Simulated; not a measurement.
# As2Se4Al2, a composed functional: a self-consistent calculation at fixed positions

Program: an electronic-structure code (development build), plane waves with its own PAW datasets. The cell is a known structure type with other elements put in, then strained and with its atoms displaced. It was generated, and needn't be a real material.

## Input

Lengths are in Å, energies in eV and positions fractional. Keys for the starting density, mixing and convergence are left out.

```yaml
crystal:
  lattice:
    - [-0.116491, 0.058312, 5.989916]
    - [3.811861, -3.867528, 2.8826]
    - [4.042797, 3.981974, -3.032354]
  atoms:
    - { symbol: As, position: [0.232594, 0.990975, 0.965527] }
    - { symbol: As, position: [0.754755, 0.032219, 0.01733] }
    - { symbol: Se, position: [0.683676, 0.457207, 0.828211] }
    - { symbol: Se, position: [0.187578, 0.1571, 0.499301] }
    - { symbol: Se, position: [0.348731, 0.496155, 0.185641] }
    - { symbol: Se, position: [0.868093, 0.808284, 0.524436] }
    - { symbol: Al, position: [0.772273, 0.498901, 0.490378] }
    - { symbol: Al, position: [0.266116, 0.516742, 0.509183] }
kpoints:
  mp_grid: { grid: [4, 4, 3], shift: [0.0, 0.0, 0.0] }
magnetization:
  spin_polarized: false
scf:
  occupations: { method: fermi_dirac, width: 0.0403 }
  lower_state_search: "off"
hamiltonian:
  pseudopotentials: { kind: paw }
  xc: { exchange: { rpw86: 0.52, rpbe: 0.48 }, correlation: pbe }
basis:
  ecutwfc: 420
```

## Result

- Free energy: -32798.6095 eV per cell, -4099.8262 eV per atom (its zero depends on the PAW datasets)
- Energy extrapolated to zero smearing: -32798.5967 eV per cell
- Valence electrons: 100
- k-points at the start of the run: 26
- Spin: not polarised

Electrons near each atom are the smooth valence density's integral over a sphere (radii in Å: As 1.40, Se 1.40, Al 1.40). The spheres may overlap, only waves up to 11 Å⁻¹ are summed, and the values aren't ionic charges.

| Atom | Electrons |
|---|---|
| As 1 | 13.52 |
| As 2 | 13.52 |
| Se 3 | 15.07 |
| Se 4 | 15.03 |
| Se 5 | 15.10 |
| Se 6 | 15.23 |
| Al 7 | 2.51 |
| Al 8 | 2.58 |

Long-wave Fourier components of the smooth valence density, as its integral over the cell times exp(-iG·r), in electrons:

| h k l | d, Å | Re | Im |
|---|---|---|---|
| 0 0 1 | 5.653 | 6.25 | 2.93 |
| 0 1 0 | 5.488 | 7.33 | -4.38 |
| 1 0 -1 | 4.851 | 0.16 | 0.42 |
| 1 0 0 | 4.819 | 2.76 | -1.12 |
| 1 1 -1 | 4.726 | 3.92 | -1.08 |
| 1 1 0 | 4.672 | 7.50 | 1.47 |
| 0 1 -1 | 3.952 | 2.23 | -7.29 |
| 0 1 1 | 3.924 | 3.04 | -1.75 |
| 1 0 -2 | 3.094 | 25.9 | -0.18 |
| 1 0 1 | 3.068 | -30.1 | 6.93 |
| 1 1 -2 | 3.067 | -38.5 | -3.66 |
| 1 -1 -1 | 3.063 | -40.3 | 7.32 |
| 1 -1 0 | 3.061 | 28.2 | -8.37 |
| 1 1 1 | 3.023 | 38.0 | -1.27 |

This state isn't known to be the ground state.
